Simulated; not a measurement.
# In4Ca, a composed functional: a self-consistent calculation at fixed positions

Program: an electronic-structure code (development build), plane waves with its own PAW datasets. The cell is a known structure type with other elements put in, then strained and with its atoms displaced. It was generated, and needn't be a real material.

## Input

Lengths are in Å, energies in eV and positions fractional. Keys for the starting density, mixing and convergence are left out.

```yaml
crystal:
  lattice:
    - [-0.003811, 4.984658, -0.003218]
    - [4.976705, -0.003811, -0.00819]
    - [2.496155, 2.494238, -5.915896]
  atoms:
    - { symbol: In, position: [0.75549, 0.25232, 0.494734] }
    - { symbol: In, position: [0.251928, 0.753445, 0.491461] }
    - { symbol: In, position: [0.382867, 0.388546, 0.227319] }
    - { symbol: In, position: [0.625987, 0.635896, 0.748009] }
    - { symbol: Ca, position: [0.999941, 0.992537, 0.01257] }
kpoints:
  mp_grid: { grid: [2, 2, 2], shift: [0, 0, 0] }
magnetization:
  spin_polarized: false
scf:
  occupations: { method: fermi_dirac, width: 0.0406 }
hamiltonian:
  pseudopotentials: { kind: paw }
  xc:
    exchange: pbe
    correlation: pbe
    exx: { coeff: 0.239, omega: 0.312 }
basis:
  ecutwfc: 420
```

## Result

The hybrid ran on the mesh above. Its free energy and density were then corrected to a 4×4×3 mesh, by adding the change that a PBE run showed between the two meshes.

- Free energy: -24224.5579 eV per cell, -4844.9116 eV per atom (its zero depends on the PAW datasets)
- Valence electrons: 62
- k-points at the start of the run: 8
- Spin: not polarised

Electrons near each atom are the smooth valence density's integral over a sphere (radii in Å: In 1.40, Ca 1.40). The spheres may overlap, only waves up to 11 Å⁻¹ are summed, and the values aren't ionic charges.

| Atom | Electrons |
|---|---|
| In 1 | 11.45 |
| In 2 | 11.45 |
| In 3 | 11.52 |
| In 4 | 11.53 |
| Ca 5 | 8.21 |

Long-wave Fourier components of the smooth valence density, as its integral over the cell times exp(-iG·r), in electrons:

| h k l | d, Å | Re | Im |
|---|---|---|---|
| 0 0 1 | 5.910 | -12.6 | -1.50 |
| 1 0 1 | 4.595 | -8.05 | -1.33 |
| 0 1 1 | 4.592 | -7.68 | -0.25 |
| 1 0 0 | 4.591 | -7.07 | 0.41 |
| 0 1 0 | 4.581 | -7.03 | 1.45 |
| 1 -1 0 | 3.525 | 6.09 | 0.64 |
| 1 1 1 | 3.519 | 6.12 | -0.70 |
| 0 1 2 | 3.094 | 14.9 | 0.09 |
| 1 0 2 | 3.093 | 15.7 | 0.37 |
| 1 0 -1 | 3.089 | 15.5 | -0.59 |
| 0 1 -1 | 3.084 | 15.4 | -0.83 |
| 1 -1 -1 | 3.029 | 21.9 | -0.59 |
| 1 1 2 | 3.028 | 22.2 | 0.15 |
| 1 -1 1 | 3.025 | 21.4 | -0.02 |

This state isn't known to be the ground state.
